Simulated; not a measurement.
# RuCl6C6H3, r2SCAN: a self-consistent calculation at fixed positions

Program: an electronic-structure code (development build), plane waves with its own PAW datasets. The cell is a known structure type with other elements put in, then strained and with its atoms displaced. It was generated, and needn't be a real material.

## Input

Lengths are in Å, energies in eV and positions fractional. Keys for the starting density, mixing and convergence are left out.

```yaml
crystal:
  lattice:
    - [7.707873, -0.063886, 0.350991]
    - [-3.909264, 6.91642, -0.093334]
    - [0.313051, 0.084617, 7.352357]
  atoms:
    - { symbol: Ru, position: [0.98937, 0.996513, 0.004606] }
    - { symbol: Cl, position: [0.37514, 0.998378, 0.322075] }
    - { symbol: Cl, position: [0.000666, 0.382651, 0.313881] }
    - { symbol: Cl, position: [0.628565, 0.629885, 0.318151] }
    - { symbol: Cl, position: [0.992316, 0.623493, 0.679727] }
    - { symbol: Cl, position: [0.624472, 0.997814, 0.680405] }
    - { symbol: Cl, position: [0.365065, 0.375463, 0.685622] }
    - { symbol: C, position: [0.243765, 0.004472, 0.197781] }
    - { symbol: C, position: [0.001555, 0.242265, 0.188107] }
    - { symbol: C, position: [0.758292, 0.766003, 0.189713] }
    - { symbol: C, position: [0.004832, 0.760891, 0.803954] }
    - { symbol: C, position: [0.753409, 0.996329, 0.810304] }
    - { symbol: C, position: [0.236142, 0.240925, 0.808138] }
    - { symbol: H, position: [0.505254, 0.000424, 0.502414] }
    - { symbol: H, position: [0.001985, 0.502812, 0.498438] }
    - { symbol: H, position: [0.500133, 0.505888, 0.498771] }
kpoints:
  mp_grid: { grid: [3, 3, 3], shift: [0.0, 0.5, 0.0] }
magnetization:
  spin_polarized: false
scf:
  occupations: { method: methfessel_paxton, width: 0.195 }
  lower_state_search: "off"
hamiltonian:
  pseudopotentials: { kind: paw }
  xc: r2scan
basis:
  ecutwfc: 500
```

## Result

- Free energy: -13906.8443 eV per cell, -869.1778 eV per atom (its zero depends on the PAW datasets)
- Energy extrapolated to zero smearing: -13906.8286 eV per cell
- Valence electrons: 85
- k-points at the start of the run: 14
- Spin: not polarised

Electrons near each atom are the smooth valence density's integral over a sphere (radii in Å: Ru 1.40, Cl 1.28, C 1.06, H 0.66). The spheres may overlap, only waves up to 11 Å⁻¹ are summed, and the values aren't ionic charges.

| Atom | Electrons |
|---|---|
| Ru 1 | 14.63 |
| Cl 2 | 6.88 |
| Cl 3 | 6.94 |
| Cl 4 | 7.12 |
| Cl 5 | 7.06 |
| Cl 6 | 6.90 |
| Cl 7 | 7.16 |
| C 8 | 4.04 |
| C 9 | 4.10 |
| C 10 | 4.35 |
| C 11 | 4.26 |
| C 12 | 4.05 |
| C 13 | 4.44 |
| H 14 | 0.69 |
| H 15 | 0.72 |
| H 16 | 0.74 |

Long-wave Fourier components of the smooth valence density, as its integral over the cell times exp(-iG·r), in electrons:

| h k l | d, Å | Re | Im |
|---|---|---|---|
| 0 0 1 | 7.329 | 4.43 | -0.43 |
| 0 1 0 | 6.882 | 16.6 | 0.77 |
| 1 -1 0 | 6.762 | 16.3 | 1.16 |
| 1 0 0 | 6.660 | 16.6 | 0.92 |
| 1 0 1 | 5.161 | 18.8 | 0.63 |
| 1 -1 1 | 5.141 | 18.7 | 0.99 |
| 0 1 1 | 5.080 | 18.4 | -0.62 |
| 0 1 -1 | 4.957 | 18.1 | 0.11 |
| 1 -1 -1 | 4.815 | 18.6 | 1.11 |
| 1 0 -1 | 4.725 | 17.8 | 1.20 |
| 1 -2 0 | 3.971 | -6.50 | 0.10 |
| 1 1 0 | 3.909 | -8.03 | 0.94 |
| 2 -1 0 | 3.842 | -6.27 | 0.37 |
| 0 0 2 | 3.664 | -15.4 | -0.67 |

This state isn't known to be the ground state.
